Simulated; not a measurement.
# YIr, revPBE +U with spin-orbit coupling: a self-consistent calculation at fixed positions

Program: an electronic-structure code (development build), plane waves with its own PAW datasets. The cell is a known structure type with other elements put in, then strained and with its atoms displaced. It was generated, and needn't be a real material.

## Input

Lengths are in Å, energies in eV and positions fractional. Keys for the starting density, mixing and convergence are left out.

```yaml
crystal:
  lattice:
    - [0.023845, 2.570677, 2.583899]
    - [2.599256, 0.01329, 2.594454]
    - [2.591451, 2.573428, 0.021095]
  atoms:
    - { symbol: "Y", position: [0.499275, 0.491746, 0.504338] }
    - { symbol: Ir, position: [0.985528, 0.010945, 0.986264], spin: 1, spin_axis: [0.70956, 0.70462, 0.00578] }
kpoints:
  mp_grid: { grid: [6, 6, 6], shift: [0.5, 0.5, 0.0] }
magnetization:
  noncollinear: true
  spin_orbit: true
scf:
  occupations: { method: fermi_dirac }
hamiltonian:
  pseudopotentials: { kind: paw_fr }
  xc: revpbe
  hubbard:
    projectors: all-electron-ortho-atomic
    sites: [{ species: Ir, l: d, u_eff: 1.67 }]
basis:
  ecutwfc: 420
```

## Result

- Free energy: -15828.7026 eV per cell, -7914.3513 eV per atom (its zero depends on the PAW datasets)
- Energy extrapolated to zero smearing: -15828.6976 eV per cell
- Valence electrons: 28
- k-points at the start of the run: 216
- Spin: spinor wavefunctions, with every site's spin moment under 0.01 μB

Electrons near each atom are the smooth valence density's integral over a sphere (radii in Å: Y 1.40, Ir 1.40). The spheres may overlap, only waves up to 11 Å⁻¹ are summed, and the values aren't ionic charges.

| Atom | Electrons |
|---|---|
| Y 1 | 9.67 |
| Ir 2 | 16.54 |

Eigenvalues of the Hubbard occupation matrices (spin and orbital together):

- Ir 2 5d: 0.79 0.79 0.81 0.81 0.81 0.81 0.88 0.88 0.88 0.88

Long-wave Fourier components of the smooth valence density, as its integral over the cell times exp(-iG·r), in electrons:

| h k l | d, Å | Re | Im |
|---|---|---|---|
| 1 1 1 | 2.997 | 4.70 | 0.94 |
| 0 1 0 | 2.976 | 4.71 | -0.97 |
| 0 0 1 | 2.964 | 4.67 | 1.01 |
| 1 0 0 | 2.960 | 4.66 | 0.88 |
| 0 1 1 | 2.583 | 12.9 | 0.26 |
| 1 1 0 | 2.579 | 12.9 | 0.43 |
| 1 0 1 | 2.565 | 12.7 | 1.41 |
| 1 2 1 | 1.836 | 7.13 | 0.38 |
| 1 1 2 | 1.826 | 6.95 | 0.93 |
| 2 1 1 | 1.822 | 6.92 | 1.02 |
| 0 1 -1 | 1.815 | 6.88 | -0.55 |
| 1 -1 0 | 1.815 | 6.88 | 0.64 |
| 1 0 -1 | 1.814 | 6.95 | 0.09 |
| 1 2 2 | 1.565 | 1.75 | 0.33 |

This state isn't known to be the ground state.
